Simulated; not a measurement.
# Zr2Ba4C5, r2SCAN: a self-consistent calculation at fixed positions

Program: an electronic-structure code (development build), plane waves with its own PAW datasets. The cell is a known structure type with other elements put in, at an estimated volume. It was generated, and needn't be a real material.

## Input

Lengths are in Å, energies in eV and positions fractional. Keys for the starting density, mixing and convergence are left out.

```yaml
crystal:
  lattice:
    - [4.006964, 0.0, 0.0]
    - [-2.003482, 3.470145, 0.0]
    - [-2.003482, 1.156715, 16.465237]
  atoms:
    - { symbol: Zr, position: [0.6298, 0.3702, 0.8894] }
    - { symbol: Ba, position: [0.1752, 0.8248, 0.5256] }
    - { symbol: Ba, position: [0.352, 0.648, 0.056] }
    - { symbol: C, position: [0.0, 0.0, 0.0] }
    - { symbol: C, position: [0.266, 0.734, 0.798] }
    - { symbol: Ba, position: [0.0696, 0.9304, 0.2088] }
    - { symbol: Zr, position: [0.8984, 0.1016, 0.6952] }
    - { symbol: C, position: [0.5303, 0.4697, 0.5909] }
    - { symbol: C, position: [0.3993, 0.6007, 0.1979] }
    - { symbol: Ba, position: [0.4502, 0.5498, 0.3506] }
    - { symbol: C, position: [0.1283, 0.8717, 0.3849] }
kpoints:
  mp_grid: { grid: [5, 5, 2], shift: [0.5, 0.5, 0.5] }
magnetization:
  spin_polarized: false
scf:
  occupations: { method: fermi_dirac }
  lower_state_search: "off"
hamiltonian:
  pseudopotentials: { kind: paw }
  xc: r2scan
basis:
  ecutwfc: 500
```

## Result

- Free energy: -33490.2115 eV per cell, -3044.5647 eV per atom (its zero depends on the PAW datasets)
- Energy extrapolated to zero smearing: -33490.0907 eV per cell
- Valence electrons: 84
- k-points at the start of the run: 15
- Spin: not polarised

Electrons near each atom are the smooth valence density's integral over a sphere (radii in Å: Zr 1.40, Ba 1.40, C 1.06). The spheres may overlap, only waves up to 11 Å⁻¹ are summed, and the values aren't ionic charges.

| Atom | Electrons |
|---|---|
| Zr 1 | 9.53 |
| Ba 2 | 7.67 |
| Ba 3 | 7.75 |
| C 4 | 3.50 |
| C 5 | 3.29 |
| Ba 6 | 7.82 |
| Zr 7 | 9.51 |
| C 8 | 3.46 |
| C 9 | 3.88 |
| Ba 10 | 7.78 |
| C 11 | 3.74 |

Long-wave Fourier components of the smooth valence density, as its integral over the cell times exp(-iG·r), in electrons:

| h k l | d, Å | Re | Im |
|---|---|---|---|
| 0 0 1 | 16.465 | 1.45 | -0.81 |
| 0 0 2 | 8.233 | -1.96 | -0.44 |
| 0 0 3 | 5.488 | 2.79 | 3.64 |
| 0 0 4 | 4.116 | -2.24 | 1.76 |
| 0 1 0 | 3.462 | -0.66 | 7.82 |
| 1 0 0 | 3.462 | -0.66 | -7.82 |
| 1 -1 -1 | 3.462 | -0.65 | 7.82 |
| 0 1 1 | 3.436 | 7.52 | -0.99 |
| 1 0 -1 | 3.436 | 7.52 | 0.99 |
| 1 -1 0 | 3.436 | 7.52 | -0.98 |
| 0 1 -1 | 3.341 | -14.0 | -4.87 |
| 1 0 1 | 3.341 | -14.0 | 4.87 |
| 1 -1 -2 | 3.341 | -14.0 | -4.87 |
| 0 0 5 | 3.293 | 1.40 | 1.23 |

This state isn't known to be the ground state.
